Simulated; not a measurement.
# SrPdSn3, r2SCAN with spin-orbit coupling: a self-consistent calculation at fixed positions

Program: an electronic-structure code (development build), plane waves with its own PAW datasets. The cell matches entry 1523463 of the Crystallography Open Database, at 1.037 times its volume per atom.

## Input

Lengths are in Å, energies in eV and positions fractional. Keys for the starting density, mixing and convergence are left out.

```yaml
crystal:
  lattice:
    - [0.0, 4.848492, 0.0]
    - [4.848492, 0.0, 0.0]
    - [2.424246, 2.424246, -5.683567]
  atoms:
    - { symbol: Sr, position: [0.0, 0.0, 0.0] }
    - { symbol: Pd, position: [0.642, 0.642, 0.716], spin: 1, spin_axis: [0.36523, 0.36523, -0.85628] }
    - { symbol: Sn, position: [0.745, 0.245, 0.51] }
    - { symbol: Sn, position: [0.245, 0.745, 0.51] }
    - { symbol: Sn, position: [0.409, 0.409, 0.182] }
kpoints:
  mp_grid: { grid: [4, 4, 3], shift: [0.5, 0.5, 0.5] }
magnetization:
  noncollinear: true
  spin_orbit: true
scf:
  occupations: { method: fermi_dirac }
hamiltonian:
  pseudopotentials: { kind: paw_fr }
  xc: r2scan
basis:
  ecutwfc: 500
```

## Result

- Free energy: -28617.3924 eV per cell, -5723.4785 eV per atom (its zero depends on the PAW datasets)
- Energy extrapolated to zero smearing: -28617.3630 eV per cell
- Valence electrons: 70
- k-points at the start of the run: 26
- Spin: spinor wavefunctions, with every site's spin moment under 0.01 μB

Electrons near each atom are the smooth valence density's integral over a sphere (radii in Å: Sr 1.40, Pd 1.40, Sn 1.40). The spheres may overlap, only waves up to 11 Å⁻¹ are summed, and the values aren't ionic charges.

| Atom | Electrons |
|---|---|
| Sr 1 | 7.97 |
| Pd 2 | 17.41 |
| Sn 3 | 12.26 |
| Sn 4 | 12.26 |
| Sn 5 | 12.30 |

Long-wave Fourier components of the smooth valence density, as its integral over the cell times exp(-iG·r), in electrons:

| h k l | d, Å | Re | Im |
|---|---|---|---|
| 0 0 1 | 5.684 | -14.3 | 6.30 |
| 0 1 0 | 4.460 | -11.7 | 5.71 |
| 0 1 1 | 4.460 | -11.7 | -5.71 |
| 1 0 0 | 4.460 | -11.7 | 5.71 |
| 1 0 1 | 4.460 | -11.7 | -5.71 |
| 1 1 1 | 3.428 | 8.98 | 0.00 |
| 1 -1 0 | 3.428 | 8.99 | 0.00 |
| 0 1 2 | 2.986 | 16.1 | 2.86 |
| 0 1 -1 | 2.986 | 16.1 | -2.85 |
| 1 0 2 | 2.986 | 16.1 | 2.86 |
| 1 0 -1 | 2.986 | 16.1 | -2.85 |
| 1 1 0 | 2.936 | 21.3 | -2.90 |
| 1 1 2 | 2.936 | 21.3 | 2.90 |
| 1 -1 1 | 2.936 | 21.3 | 2.90 |

This state isn't known to be the ground state.
